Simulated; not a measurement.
# I4O4Cl4, PBE: a self-consistent calculation at fixed positions

Program: an electronic-structure code (development build), plane waves with its own PAW datasets. The cell is strained, with displaced atoms. It was generated, and needn't be a real material.

## Input

Lengths are in Å, energies in eV and positions fractional. Keys for the starting density, mixing and convergence are left out.

```yaml
crystal:
  lattice:
    - [3.875293, 0.04451, 0.070384]
    - [0.07715, 7.288438, 0.096056]
    - [0.139903, 0.110153, 8.011367]
  atoms:
    - { symbol: I, position: [0.994121, 0.248378, 0.12392] }
    - { symbol: I, position: [0.994051, 0.757626, 0.129433] }
    - { symbol: I, position: [0.50368, 0.999858, 0.892552] }
    - { symbol: I, position: [0.527329, 0.498254, 0.880497] }
    - { symbol: O, position: [0.997754, 0.997253, 0.968451] }
    - { symbol: O, position: [0.014378, 0.503, 0.973095] }
    - { symbol: O, position: [0.497525, 0.23945, 0.03141] }
    - { symbol: O, position: [0.505846, 0.751071, 0.023176] }
    - { symbol: Cl, position: [0.008129, 0.99911, 0.352116] }
    - { symbol: Cl, position: [0.998636, 0.489505, 0.347374] }
    - { symbol: Cl, position: [0.492539, 0.242118, 0.655391] }
    - { symbol: Cl, position: [0.494385, 0.757922, 0.644208] }
kpoints:
  mp_grid: { grid: [5, 3, 3], shift: [0.5, 0.5, 0.5] }
magnetization:
  spin_polarized: false
scf:
  occupations: { method: methfessel_paxton, width: 0.0789 }
  lower_state_search: "off"
hamiltonian:
  pseudopotentials: { kind: paw }
  xc: pbe
basis:
  ecutwfc: 420
```

## Result

- Free energy: -36616.9866 eV per cell, -3051.4156 eV per atom (its zero depends on the PAW datasets)
- Energy extrapolated to zero smearing: -36616.9859 eV per cell
- Valence electrons: 120
- k-points at the start of the run: 23
- Spin: not polarised

Electrons near each atom are the smooth valence density's integral over a sphere (radii in Å: I 1.40, O 0.95, Cl 1.28). The spheres may overlap, only waves up to 11 Å⁻¹ are summed, and the values aren't ionic charges.

| Atom | Electrons |
|---|---|
| I 1 | 15.32 |
| I 2 | 15.28 |
| I 3 | 15.46 |
| I 4 | 15.28 |
| O 5 | 5.82 |
| O 6 | 5.75 |
| O 7 | 5.80 |
| O 8 | 5.78 |
| Cl 9 | 6.23 |
| Cl 10 | 6.23 |
| Cl 11 | 6.22 |
| Cl 12 | 6.20 |

Long-wave Fourier components of the smooth valence density, as its integral over the cell times exp(-iG·r), in electrons:

| h k l | d, Å | Re | Im |
|---|---|---|---|
| 0 0 1 | 8.005 | 52.4 | -1.73 |
| 0 1 0 | 7.285 | 1.89 | -0.29 |
| 0 1 1 | 5.460 | 1.15 | -1.13 |
| 0 1 -1 | 5.319 | 1.04 | 0.42 |
| 0 0 2 | 4.003 | 16.0 | -0.21 |
| 1 0 0 | 3.873 | 0.14 | 2.37 |
| 0 2 0 | 3.643 | 0.05 | 1.17 |
| 0 1 2 | 3.548 | 2.00 | -0.96 |
| 1 0 1 | 3.535 | -1.79 | -38.9 |
| 0 1 -2 | 3.470 | 1.90 | 1.30 |
| 1 1 0 | 3.450 | -0.49 | -1.42 |
| 1 0 -1 | 3.439 | -0.44 | 42.4 |
| 1 -1 0 | 3.390 | 0.04 | -1.37 |
| 0 2 1 | 3.349 | 2.09 | 19.7 |

This state isn't known to be the ground state.
